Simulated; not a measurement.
# Gd4Mo4C6, PBE: a self-consistent calculation at fixed positions

Program: an electronic-structure code (development build), plane waves with its own PAW datasets. The cell is disordered. It was generated, and needn't be a real material.

## Input

Lengths are in Å, energies in eV and positions fractional. Keys for the starting density, mixing and convergence are left out.

```yaml
crystal:
  lattice:
    - [6.196146, 0.546082, 0.192902]
    - [1.099542, 5.72312, -0.983709]
    - [-0.062251, 0.199159, 6.821731]
  atoms:
    - { symbol: Gd, position: [0.106807, 0.932888, 0.760603] }
    - { symbol: Gd, position: [0.451987, 0.101748, 0.047738] }
    - { symbol: Gd, position: [0.606762, 0.722022, 0.561498] }
    - { symbol: Gd, position: [0.335804, 0.656483, 0.185978] }
    - { symbol: Mo, position: [0.988321, 0.495588, 0.971016] }
    - { symbol: Mo, position: [0.920585, 0.24133, 0.236305] }
    - { symbol: Mo, position: [0.367584, 0.442092, 0.762414] }
    - { symbol: Mo, position: [0.725786, 0.170294, 0.557264] }
    - { symbol: C, position: [0.938224, 0.418431, 0.648689] }
    - { symbol: C, position: [0.00125, 0.606208, 0.41701] }
    - { symbol: C, position: [0.224276, 0.343883, 0.347911] }
    - { symbol: C, position: [0.918484, 0.888343, 0.075777] }
    - { symbol: C, position: [0.775711, 0.80841, 0.87006] }
    - { symbol: C, position: [0.834983, 0.854035, 0.317098] }
kpoints:
  mp_grid: { grid: [3, 3, 3], shift: [0.5, 0.5, 0.0] }
magnetization:
  spin_polarized: false
scf:
  occupations: { method: fermi_dirac }
  lower_state_search: "off"
hamiltonian:
  pseudopotentials: { kind: paw }
  xc: pbe
basis:
  ecutwfc: 420
```

## Result

- Free energy: -58617.0925 eV per cell, -4186.9352 eV per atom (its zero depends on the PAW datasets)
- Energy extrapolated to zero smearing: -58615.6267 eV per cell
- Valence electrons: 152
- k-points at the start of the run: 14
- Spin: not polarised

Electrons near each atom are the smooth valence density's integral over a sphere (radii in Å: Gd 1.40, Mo 1.40, C 1.06). The spheres may overlap, only waves up to 11 Å⁻¹ are summed, and the values aren't ionic charges.

| Atom | Electrons |
|---|---|
| Gd 1 | 16.02 |
| Gd 2 | 16.00 |
| Gd 3 | 16.12 |
| Gd 4 | 16.02 |
| Mo 5 | 12.78 |
| Mo 6 | 12.65 |
| Mo 7 | 12.62 |
| Mo 8 | 12.72 |
| C 9 | 3.43 |
| C 10 | 3.58 |
| C 11 | 3.50 |
| C 12 | 3.79 |
| C 13 | 3.68 |
| C 14 | 3.62 |

Long-wave Fourier components of the smooth valence density, as its integral over the cell times exp(-iG·r), in electrons:

| h k l | d, Å | Re | Im |
|---|---|---|---|
| 0 0 1 | 6.744 | 7.25 | 5.07 |
| 1 0 0 | 5.988 | 2.53 | -2.18 |
| 0 1 0 | 5.633 | -3.20 | 3.81 |
| 1 1 0 | 4.804 | 5.00 | 4.41 |
| 0 1 -1 | 4.687 | 6.87 | -8.19 |
| 1 0 1 | 4.628 | 4.47 | -23.0 |
| 1 0 -1 | 4.341 | 5.26 | -22.6 |
| 1 1 -1 | 4.065 | -8.39 | 7.77 |
| 0 1 1 | 4.033 | -3.13 | -1.38 |
| 1 1 1 | 3.777 | -15.0 | 11.0 |
| 1 -1 0 | 3.640 | -5.66 | 14.5 |
| 1 -1 1 | 3.404 | 5.48 | 3.16 |
| 0 0 2 | 3.372 | -4.73 | -19.3 |
| 0 1 -2 | 3.108 | 1.36 | 2.97 |

This state isn't known to be the ground state.
